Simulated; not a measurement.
# ZnF6Sn, a composed functional: a self-consistent calculation at fixed positions

Program: an electronic-structure code (development build), plane waves with its own PAW datasets. The cell is strained, with displaced atoms. It was generated, and needn't be a real material.

## Input

Lengths are in Å, energies in eV and positions fractional. Keys for the starting density, mixing and convergence are left out.

```yaml
crystal:
  lattice:
    - [5.278124, -0.015067, 0.000168]
    - [-2.65211, 4.574023, 0.001781]
    - [-2.643264, 1.531596, 4.548986]
  atoms:
    - { symbol: Zn, position: [0.515782, 0.499673, 0.507886] }
    - { symbol: F, position: [0.417958, 0.967602, 0.24572] }
    - { symbol: F, position: [0.025897, 0.183262, 0.249633] }
    - { symbol: F, position: [0.796343, 0.542671, 0.257704] }
    - { symbol: F, position: [0.575337, 0.048405, 0.701996] }
    - { symbol: F, position: [0.002666, 0.836279, 0.756255] }
    - { symbol: F, position: [0.186845, 0.41982, 0.769966] }
    - { symbol: Sn, position: [0.031135, 0.985796, 0.00915] }
kpoints:
  mp_grid: { grid: [4, 4, 4], shift: [0.0, 0.0, 0.0] }
magnetization:
  spin_polarized: false
scf:
  occupations: { method: tetrahedron }
  lower_state_search: "off"
hamiltonian:
  pseudopotentials: { kind: paw }
  xc: { exchange: r2scan, correlation: pbesol }
basis:
  ecutwfc: 500
```

## Result

- Free energy: -14246.9144 eV per cell, -1780.8643 eV per atom (its zero depends on the PAW datasets)
- Valence electrons: 68
- k-points at the start of the run: 36
- Spin: not polarised

Electrons near each atom are the smooth valence density's integral over a sphere (radii in Å: Zn 1.40, F 0.96, Sn 1.40). The spheres may overlap, only waves up to 11 Å⁻¹ are summed, and the values aren't ionic charges.

| Atom | Electrons |
|---|---|
| Zn 1 | 10.43 |
| F 2 | 6.81 |
| F 3 | 6.72 |
| F 4 | 6.69 |
| F 5 | 6.69 |
| F 6 | 6.82 |
| F 7 | 6.75 |
| Sn 8 | 12.99 |

Long-wave Fourier components of the smooth valence density, as the integral over the cell of the density times exp(-iG·r), in electrons:

| h k l | d, Å | Re | Im |
|---|---|---|---|
| 0 0 1 | 4.548 | -0.38 | -0.42 |
| 1 -1 -1 | 4.343 | 6.98 | -1.72 |
| 0 1 0 | 4.329 | 6.88 | -1.55 |
| 1 0 0 | 4.324 | 6.06 | -2.14 |
| 1 -1 0 | 3.803 | 13.1 | -4.59 |
| 0 1 1 | 3.796 | 13.3 | 1.05 |
| 1 0 -1 | 3.789 | 15.4 | -4.39 |
| 1 -1 -2 | 2.737 | 18.6 | -3.62 |
| 1 0 1 | 2.732 | 20.8 | -4.01 |
| 0 1 -1 | 2.732 | 16.5 | 1.09 |
| 1 -2 -1 | 2.644 | -2.45 | -2.31 |
| 2 -1 -1 | 2.639 | 1.78 | -2.56 |
| 1 1 0 | 2.631 | 4.76 | -3.07 |
| 1 -1 1 | 2.344 | -3.28 | -0.27 |

This state isn't known to be the ground state.
